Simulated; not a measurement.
# Au2Sb4La2, PBE: a self-consistent calculation at fixed positions

Program: an electronic-structure code (development build), plane waves with its own PAW datasets. The cell is strained, with displaced atoms. It was generated, and needn't be a real material.

## Input

Lengths are in Å, energies in eV and positions fractional. Keys for the starting density, mixing and convergence are left out.

```yaml
crystal:
  lattice:
    - [4.435635, -0.031503, -0.06257]
    - [-0.031503, 4.462659, -0.077314]
    - [-0.147144, -0.181816, 10.447971]
  atoms:
    - { symbol: Au, position: [0.733238, 0.290343, 0.03931] }
    - { symbol: Au, position: [0.301522, 0.740612, 0.027973] }
    - { symbol: Sb, position: [0.201246, 0.237717, 0.178142] }
    - { symbol: Sb, position: [0.751731, 0.746225, 0.848885] }
    - { symbol: La, position: [0.318286, 0.215025, 0.75079] }
    - { symbol: La, position: [0.728374, 0.696589, 0.24976] }
    - { symbol: Sb, position: [0.79578, 0.24284, 0.474168] }
    - { symbol: Sb, position: [0.2645, 0.757052, 0.499596] }
kpoints:
  mp_grid: { grid: [4, 4, 2], shift: [0.5, 0.0, 0.0] }
magnetization:
  spin_polarized: false
scf:
  occupations: { method: fermi_dirac }
  lower_state_search: "off"
hamiltonian:
  pseudopotentials: { kind: paw }
  xc: pbe
basis:
  ecutwfc: 420
```

## Result

- Free energy: -64741.4101 eV per cell, -8092.6763 eV per atom (its zero depends on the PAW datasets)
- Energy extrapolated to zero smearing: -64741.3617 eV per cell
- Valence electrons: 120
- k-points at the start of the run: 16
- Spin: not polarised

Electrons near each atom are the smooth valence density's integral over a sphere (radii in Å: Au 1.40, Sb 1.40, La 1.40). The spheres may overlap, only waves up to 11 Å⁻¹ are summed, and the values aren't ionic charges.

| Atom | Electrons |
|---|---|
| Au 1 | 18.05 |
| Au 2 | 17.97 |
| Sb 3 | 13.37 |
| Sb 4 | 13.21 |
| La 5 | 8.20 |
| La 6 | 8.37 |
| Sb 7 | 13.10 |
| Sb 8 | 13.09 |

Long-wave Fourier components of the smooth valence density, as its integral over the cell times exp(-iG·r), in electrons:

| h k l | d, Å | Re | Im |
|---|---|---|---|
| 0 0 1 | 10.440 | 21.8 | -11.2 |
| 0 0 2 | 5.220 | 26.3 | -7.09 |
| 0 1 0 | 4.460 | -3.82 | 0.41 |
| 1 0 0 | 4.434 | -4.25 | 1.46 |
| 0 1 -1 | 4.154 | 4.65 | -1.30 |
| 1 0 -1 | 4.124 | -2.60 | 6.77 |
| 0 1 1 | 4.051 | -14.9 | 5.43 |
| 1 0 1 | 4.040 | -10.6 | -1.09 |
| 0 0 3 | 3.480 | -17.0 | -15.2 |
| 0 1 -2 | 3.451 | 12.9 | 3.46 |
| 1 0 -2 | 3.428 | 15.2 | 0.42 |
| 0 1 2 | 3.334 | -17.5 | 5.68 |
| 1 0 2 | 3.333 | -19.7 | 1.80 |
| 1 -1 0 | 3.168 | -15.0 | 2.04 |

This state isn't known to be the ground state.
